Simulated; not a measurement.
# AgY, PBE: a self-consistent calculation at fixed positions

Program: an electronic-structure code (development build), plane waves with its own PAW datasets. The cell is a known structure type with other elements put in, then strained and with its atoms displaced. It was generated, and needn't be a real material.

## Input

Lengths are in Å, energies in eV and positions fractional. Keys for the starting density, mixing and convergence are left out.

```yaml
crystal:
  lattice:
    - [3.624877, -0.016783, -0.014284]
    - [-0.016783, 3.640046, -0.039656]
    - [-0.014284, -0.039656, 3.583439]
  atoms:
    - { symbol: Ag, position: [0.99517, 0.929205, 0.033183] }
    - { symbol: "Y", position: [0.489868, 0.53365, 0.503267] }
kpoints:
  mp_grid: { grid: [5, 5, 5], shift: [0.0, 0.0, 0.0] }
magnetization:
  spin_polarized: false
scf:
  occupations: { method: fermi_dirac }
  lower_state_search: "off"
hamiltonian:
  pseudopotentials: { kind: paw }
  xc: pbe
basis:
  ecutwfc: 420
```

## Result

- Free energy: -11439.7517 eV per cell, -5719.8758 eV per atom (its zero depends on the PAW datasets)
- Energy extrapolated to zero smearing: -11439.7322 eV per cell
- Valence electrons: 30
- k-points at the start of the run: 63
- Spin: not polarised

Electrons near each atom are the smooth valence density's integral over a sphere (radii in Å: Ag 1.40, Y 1.40). The spheres may overlap, only waves up to 11 Å⁻¹ are summed, and the values aren't ionic charges.

| Atom | Electrons |
|---|---|
| Ag 1 | 18.17 |
| Y 2 | 8.87 |

Long-wave Fourier components of the smooth valence density, as the integral over the cell of the density times exp(-iG·r), in electrons:

| h k l | d, Å | Re | Im |
|---|---|---|---|
| 0 1 0 | 3.639 | 6.68 | 7.52 |
| 1 0 0 | 3.625 | 7.94 | 0.03 |
| 0 0 1 | 3.583 | 7.61 | -2.81 |
| 0 1 -1 | 2.582 | 13.0 | 5.94 |
| 1 -1 0 | 2.580 | 14.3 | -3.31 |
| 1 0 -1 | 2.558 | 14.9 | 2.96 |
| 1 1 0 | 2.556 | 14.0 | 4.41 |
| 1 0 1 | 2.538 | 15.0 | -1.75 |
| 0 1 1 | 2.526 | 14.6 | 1.59 |
| 1 -1 1 | 2.104 | 4.03 | -5.95 |
| 1 1 -1 | 2.102 | 3.63 | 5.96 |
| 1 -1 -1 | 2.084 | 5.50 | -2.70 |
| 1 1 1 | 2.060 | 5.23 | 2.78 |
| 0 2 0 | 1.820 | 6.60 | 4.69 |

This state isn't known to be the ground state.
